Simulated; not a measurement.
# Ho4Ag2, PBE: a self-consistent calculation at fixed positions

Program: an electronic-structure code (development build), plane waves with its own PAW datasets. The cell is a known structure type with other elements put in, then strained and with its atoms displaced. It was generated, and needn't be a real material.

## Input

Lengths are in Å, energies in eV and positions fractional. Keys for the starting density, mixing and convergence are left out.

```yaml
crystal:
  lattice:
    - [-0.004166, -0.015909, 5.641278]
    - [3.691299, -3.721301, 2.828266]
    - [3.673242, 3.699078, -2.833677]
  atoms:
    - { symbol: Ho, position: [0.633447, 0.526253, 0.777601] }
    - { symbol: Ho, position: [0.139773, 0.197367, 0.445956] }
    - { symbol: Ho, position: [0.347129, 0.499181, 0.208458] }
    - { symbol: Ho, position: [0.847782, 0.814496, 0.490844] }
    - { symbol: Ag, position: [0.265693, 0.995441, 0.000627] }
    - { symbol: Ag, position: [0.706994, 0.060152, 0.04896] }
kpoints:
  mp_grid: { grid: [4, 4, 4], shift: [0.5, 0.0, 0.0] }
magnetization:
  spin_polarized: false
scf:
  occupations: { method: fermi_dirac }
  lower_state_search: "off"
hamiltonian:
  pseudopotentials: { kind: paw }
  xc: pbe
basis:
  ecutwfc: 420
```

## Result

- Free energy: -60449.4379 eV per cell, -10074.9063 eV per atom (its zero depends on the PAW datasets)
- Energy extrapolated to zero smearing: -60448.1339 eV per cell
- Valence electrons: 122
- k-points at the start of the run: 32
- Spin: not polarised

Electrons near each atom are the smooth valence density's integral over a sphere (radii in Å: Ho 1.40, Ag 1.40). The spheres may overlap, only waves up to 11 Å⁻¹ are summed, and the values aren't ionic charges.

| Atom | Electrons |
|---|---|
| Ho 1 | 18.98 |
| Ho 2 | 19.03 |
| Ho 3 | 19.05 |
| Ho 4 | 19.00 |
| Ag 5 | 18.20 |
| Ag 6 | 18.25 |

Long-wave Fourier components of the smooth valence density, as its integral over the cell times exp(-iG·r), in electrons:

| h k l | d, Å | Re | Im |
|---|---|---|---|
| 0 1 0 | 5.237 | 9.26 | -3.27 |
| 0 0 1 | 5.206 | 5.31 | -11.7 |
| 1 1 -1 | 4.499 | -6.45 | -3.01 |
| 1 0 -1 | 4.482 | -5.12 | 0.51 |
| 1 0 0 | 4.475 | -6.19 | -0.98 |
| 1 1 0 | 4.475 | 1.69 | -0.44 |
| 0 1 -1 | 3.702 | 18.0 | 1.57 |
| 0 1 1 | 3.682 | 1.64 | -10.8 |
| 1 2 -1 | 2.864 | 45.6 | -8.77 |
| 1 1 -2 | 2.855 | -46.8 | 8.33 |
| 1 -1 0 | 2.853 | 34.1 | 2.10 |
| 1 2 0 | 2.853 | -33.1 | 0.76 |
| 1 -1 -1 | 2.850 | -51.8 | -3.35 |
| 1 0 -2 | 2.846 | 21.8 | -8.39 |

This state isn't known to be the ground state.
